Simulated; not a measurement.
# Ni6Sn2, r2SCAN: a self-consistent calculation at fixed positions

Program: an electronic-structure code (development build), plane waves with its own PAW datasets. The cell is strained, with displaced atoms. It was generated, and needn't be a real material.

## Input

Lengths are in Å, energies in eV and positions fractional. Keys for the starting density, mixing and convergence are left out.

```yaml
crystal:
  lattice:
    - [-2.926469, 5.901469, 2.867564]
    - [2.967889, -0.039723, 2.988431]
    - [2.926654, 2.950071, 0.001512]
  atoms:
    - { symbol: Ni, position: [0.244104, 0.746977, 0.51893] }
    - { symbol: Ni, position: [0.761258, 0.268716, 0.486807] }
    - { symbol: Sn, position: [0.008934, 0.989629, 0.018002] }
    - { symbol: Sn, position: [0.502944, 0.529271, 0.975983] }
    - { symbol: Ni, position: [0.105745, 0.339116, 0.271251] }
    - { symbol: Ni, position: [0.617902, 0.888768, 0.248088] }
    - { symbol: Ni, position: [0.379884, 0.12995, 0.757034] }
    - { symbol: Ni, position: [0.894255, 0.622869, 0.724102] }
kpoints:
  mp_grid: { grid: [3, 5, 5], shift: [0.0, 0.5, 0.5] }
magnetization:
  spin_polarized: false
scf:
  occupations: { method: fermi_dirac }
  lower_state_search: "off"
hamiltonian:
  pseudopotentials: { kind: paw }
  xc: r2scan
basis:
  ecutwfc: 500
```

## Result

- Free energy: -47149.3277 eV per cell, -5893.6660 eV per atom (its zero depends on the PAW datasets)
- Energy extrapolated to zero smearing: -47149.2298 eV per cell
- Valence electrons: 136
- k-points at the start of the run: 38
- Spin: not polarised

Electrons near each atom are the smooth valence density's integral over a sphere (radii in Å: Ni 1.38, Sn 1.40). The spheres may overlap, only waves up to 11 Å⁻¹ are summed, and the values aren't ionic charges.

| Atom | Electrons |
|---|---|
| Ni 1 | 17.86 |
| Ni 2 | 17.83 |
| Sn 3 | 12.73 |
| Sn 4 | 12.63 |
| Ni 5 | 18.00 |
| Ni 6 | 17.91 |
| Ni 7 | 17.95 |
| Ni 8 | 17.98 |

Long-wave Fourier components of the smooth valence density, as the integral over the cell of the density times exp(-iG·r), in electrons:

| h k l | d, Å | Re | Im |
|---|---|---|---|
| 1 0 0 | 6.739 | 3.64 | -0.67 |
| 0 1 0 | 3.606 | 1.13 | -1.04 |
| 1 0 1 | 3.573 | -0.64 | -3.36 |
| 0 1 1 | 3.554 | 0.06 | -4.31 |
| 1 -1 0 | 3.462 | -13.3 | -0.62 |
| 1 1 1 | 3.401 | -14.2 | 0.79 |
| 0 0 1 | 3.398 | -14.3 | 0.78 |
| 2 0 0 | 3.369 | -1.64 | -0.34 |
| 2 0 1 | 2.960 | -11.1 | -2.65 |
| 1 1 0 | 2.957 | -10.6 | -5.11 |
| 1 -1 -1 | 2.936 | -10.5 | 2.79 |
| 2 -1 0 | 2.732 | -1.81 | -5.51 |
| 2 1 1 | 2.695 | -4.68 | 2.47 |
| 1 0 -1 | 2.683 | -9.25 | 1.04 |

This state isn't known to be the ground state. Spin polarisation was switched off, and a magnetic state may lie much lower.
